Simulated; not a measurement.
# Cu2O4Ag2, PBE +U: a self-consistent calculation at fixed positions

Program: an electronic-structure code (development build), plane waves with its own PAW datasets. The cell matches entry 3000419 of the Crystallography Open Database, at 1.023 times its volume per atom.

## Input

Lengths are in Å, energies in eV and positions fractional. Keys for the starting density, mixing and convergence are left out.

```yaml
crystal:
  lattice:
    - [3.06247669, 0.0, 0.0]
    - [-1.53123835, 2.6521814, 0.0]
    - [0.0, 0.0, 12.49075308]
  atoms:
    - { symbol: Cu, position: [0.0, 0.0, 0.0] }
    - { symbol: Cu, position: [0.0, 0.0, 0.5] }
    - { symbol: O, position: [0.33333, 0.66667, 0.08333] }
    - { symbol: O, position: [0.66667, 0.33333, 0.58333] }
    - { symbol: O, position: [0.33333, 0.66667, 0.41667] }
    - { symbol: O, position: [0.66667, 0.33333, 0.91667] }
    - { symbol: Ag, position: [0.33333, 0.66667, 0.25] }
    - { symbol: Ag, position: [0.66667, 0.33333, 0.75] }
kpoints:
  mp_grid: { grid: [7, 7, 2], shift: [0.0, 0.0, 0.0] }
magnetization:
  spin_polarized: true
scf:
  occupations: { method: fermi_dirac }
hamiltonian:
  pseudopotentials: { kind: paw }
  xc: pbe
  hubbard:
    projectors: all-electron-ortho-atomic
    sites: [{ species: Cu, l: d, u: 6.11, j: 0.81 }]
basis:
  ecutwfc: 420
```

## Result

- Free energy: -30691.1286 eV per cell, -3836.3911 eV per atom (its zero depends on the PAW datasets)
- Energy extrapolated to zero smearing: -30691.0911 eV per cell
- Valence electrons: 100
- k-points at the start of the run: 16
- Spin: collinear
- Total spin moment of the cell: about 3.6 μB

Electrons near each atom are the smooth valence density's integral over a sphere (radii in Å: Cu 1.40, O 0.95, Ag 1.40). The spheres may overlap, only waves up to 11 Å⁻¹ are summed, and the values aren't ionic charges. The spin moments are the program's own, from other spheres that don't overlap.

| Atom | Electrons | Spin moment, μB |
|---|---|---|
| Cu 1 | 18.83 | 0.79 |
| Cu 2 | 18.83 | 0.79 |
| O 3 | 5.58 | 0.44 |
| O 4 | 5.58 | 0.44 |
| O 5 | 5.58 | 0.44 |
| O 6 | 5.58 | 0.44 |
| Ag 7 | 18.05 | 0.06 |
| Ag 8 | 18.05 | 0.06 |

Long-wave Fourier components of the smooth valence density, as the integral over the cell of the density times exp(-iG·r), in electrons:

| h k l | d, Å | Re | Im |
|---|---|---|---|
| 0 0 2 | 6.245 | 12.4 | 0.00 |
| 0 0 4 | 3.123 | 46.1 | 0.00 |
| 0 1 0 | 2.652 | 7.72 | 0.00 |
| 1 0 0 | 2.652 | 7.72 | 0.00 |
| 1 -1 0 | 2.652 | 7.72 | 0.00 |
| 0 1 1 | 2.594 | 26.2 | 0.00 |
| 0 1 -1 | 2.594 | -26.2 | 0.00 |
| 1 0 1 | 2.594 | -26.2 | 0.00 |
| 1 0 -1 | 2.594 | 26.2 | 0.00 |
| 1 -1 1 | 2.594 | 26.2 | 0.00 |
| 1 -1 -1 | 2.594 | -26.2 | 0.00 |
| 0 1 2 | 2.441 | 32.8 | 0.00 |
| 0 1 -2 | 2.441 | 32.8 | 0.00 |
| 1 0 2 | 2.441 | 32.8 | 0.00 |

This state isn't known to be the ground state.
